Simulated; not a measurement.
# La6I6Ru2, PBE: a self-consistent calculation at fixed positions

Program: an electronic-structure code (development build), plane waves with its own PAW datasets. The cell is strained, with displaced atoms. It was generated, and needn't be a real material.

## Input

Lengths are in Å, energies in eV and positions fractional. Keys for the starting density, mixing and convergence are left out.

```yaml
crystal:
  lattice:
    - [8.91608474, -0.0950396, -0.04763493]
    - [-0.04421788, 4.27569916, 0.04135749]
    - [-0.77498464, 0.12626128, 12.49646676]
  atoms:
    - { symbol: La, position: [0.09316009, 0.25360235, 0.89350437] }
    - { symbol: La, position: [0.90570806, 0.73758114, 0.10956386] }
    - { symbol: La, position: [0.12291807, 0.26355006, 0.3373755] }
    - { symbol: La, position: [0.89099491, 0.74051149, 0.65976336] }
    - { symbol: La, position: [0.31581636, 0.73325897, 0.12541537] }
    - { symbol: La, position: [0.68610286, 0.24832996, 0.8739105] }
    - { symbol: I, position: [0.39633289, 0.76426283, 0.86489596] }
    - { symbol: I, position: [0.5976984, 0.26249569, 0.13486721] }
    - { symbol: I, position: [0.3585346, 0.76546681, 0.3860391] }
    - { symbol: I, position: [0.6197361, 0.25807523, 0.62146596] }
    - { symbol: I, position: [0.13195893, 0.24205036, 0.61697558] }
    - { symbol: I, position: [0.85310228, 0.75580476, 0.38422] }
    - { symbol: Ru, position: [0.12660703, 0.25469007, 0.12879639] }
    - { symbol: Ru, position: [0.88255873, 0.742972, 0.87908093] }
kpoints:
  mp_grid: { grid: [2, 4, 2], shift: [0.5, 0.5, 0.5] }
magnetization:
  spin_polarized: false
scf:
  occupations: { method: fermi_dirac }
  lower_state_search: "off"
hamiltonian:
  pseudopotentials: { kind: paw }
  xc: pbe
basis:
  ecutwfc: 420
```

## Result

- Free energy: -94350.1106 eV per cell, -6739.2936 eV per atom (its zero depends on the PAW datasets)
- Energy extrapolated to zero smearing: -94350.0312 eV per cell
- Valence electrons: 200
- k-points at the start of the run: 8
- Spin: not polarised

Electrons near each atom are the smooth valence density's integral over a sphere (radii in Å: La 1.40, I 1.40, Ru 1.40). The spheres may overlap, only waves up to 11 Å⁻¹ are summed, and the values aren't ionic charges.

| Atom | Electrons |
|---|---|
| La 1 | 8.34 |
| La 2 | 8.32 |
| La 3 | 8.38 |
| La 4 | 8.30 |
| La 5 | 8.40 |
| La 6 | 8.37 |
| I 7 | 15.15 |
| I 8 | 15.16 |
| I 9 | 15.20 |
| I 10 | 15.15 |
| I 11 | 15.18 |
| I 12 | 15.14 |
| Ru 13 | 15.48 |
| Ru 14 | 15.43 |

Long-wave Fourier components of the smooth valence density, as its integral over the cell times exp(-iG·r), in electrons:

| h k l | d, Å | Re | Im |
|---|---|---|---|
| 0 0 1 | 12.490 | 14.7 | -0.08 |
| 1 0 0 | 8.895 | 17.6 | -2.12 |
| 1 0 -1 | 7.486 | 15.1 | 0.46 |
| 1 0 1 | 7.027 | -16.5 | 0.48 |
| 0 0 2 | 6.245 | -1.75 | -0.34 |
| 1 0 -2 | 5.280 | 1.16 | -0.58 |
| 1 0 2 | 4.957 | 0.59 | 1.28 |
| 2 0 0 | 4.447 | -0.20 | -0.47 |
| 2 0 -1 | 4.281 | 6.41 | -4.45 |
| 0 1 0 | 4.274 | -1.24 | -0.12 |
| 0 0 3 | 4.163 | -10.5 | 0.42 |
| 2 0 1 | 4.104 | 8.48 | 5.63 |
| 0 1 1 | 4.068 | 1.25 | 0.99 |
| 0 1 -1 | 4.021 | -5.63 | -1.40 |

This state isn't known to be the ground state.
